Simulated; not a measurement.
# Au2TmIn, PBE: a self-consistent calculation at fixed positions

Program: an electronic-structure code (development build), plane waves with its own PAW datasets. The cell is a known structure type with other elements put in, then strained and with its atoms displaced. It was generated, and needn't be a real material.

## Input

Lengths are in Å, energies in eV and positions fractional. Keys for the starting density, mixing and convergence are left out.

```yaml
crystal:
  lattice:
    - [0.118147, 3.500657, 3.348801]
    - [3.502826, -0.013062, 3.48001]
    - [3.440021, 3.56906, 0.049744]
  atoms:
    - { symbol: Au, position: [0.336182, 0.260101, 0.269857] }
    - { symbol: Au, position: [0.740647, 0.71324, 0.769273] }
    - { symbol: Tm, position: [0.043636, 0.995416, 0.934103] }
    - { symbol: In, position: [0.423038, 0.507551, 0.531828] }
kpoints:
  mp_grid: { grid: [5, 5, 5], shift: [0.0, 0.5, 0.0] }
magnetization:
  spin_polarized: false
scf:
  occupations: { method: gaussian, width: 0.1 }
  lower_state_search: "off"
hamiltonian:
  pseudopotentials: { kind: paw }
  xc: pbe
basis:
  ecutwfc: 420
```

## Result

- Free energy: -44808.7738 eV per cell, -11202.1935 eV per atom (its zero depends on the PAW datasets)
- Energy extrapolated to zero smearing: -44808.7276 eV per cell
- Valence electrons: 74
- k-points at the start of the run: 63
- Spin: not polarised

Electrons near each atom are the smooth valence density's integral over a sphere (radii in Å: Au 1.40, Tm 1.40, In 1.40). The spheres may overlap, only waves up to 11 Å⁻¹ are summed, and the values aren't ionic charges.

| Atom | Electrons |
|---|---|
| Au 1 | 18.06 |
| Au 2 | 17.98 |
| Tm 3 | 21.10 |
| In 4 | 11.69 |

Long-wave Fourier components of the smooth valence density, as the integral over the cell of the density times exp(-iG·r), in electrons:

| h k l | d, Å | Re | Im |
|---|---|---|---|
| 0 1 0 | 4.060 | 4.66 | 0.63 |
| 1 1 1 | 4.040 | 20.9 | -2.59 |
| 0 0 1 | 3.956 | 7.39 | 9.16 |
| 1 0 0 | 3.854 | 1.07 | -7.09 |
| 1 0 1 | 3.540 | 1.56 | 13.9 |
| 0 1 1 | 3.408 | -2.30 | 6.22 |
| 1 1 0 | 3.385 | 0.86 | 3.08 |
| 0 1 -1 | 2.477 | 37.6 | -0.37 |
| 1 1 2 | 2.476 | 33.7 | 1.11 |
| 1 2 1 | 2.469 | 35.2 | 0.78 |
| 1 -1 0 | 2.435 | 35.9 | -6.94 |
| 2 1 1 | 2.418 | 29.9 | -4.26 |
| 1 0 -1 | 2.340 | 31.7 | -6.78 |
| 1 -1 1 | 2.134 | 5.17 | 0.77 |

This state isn't known to be the ground state. Spin polarisation was switched off, and a magnetic state may lie much lower.
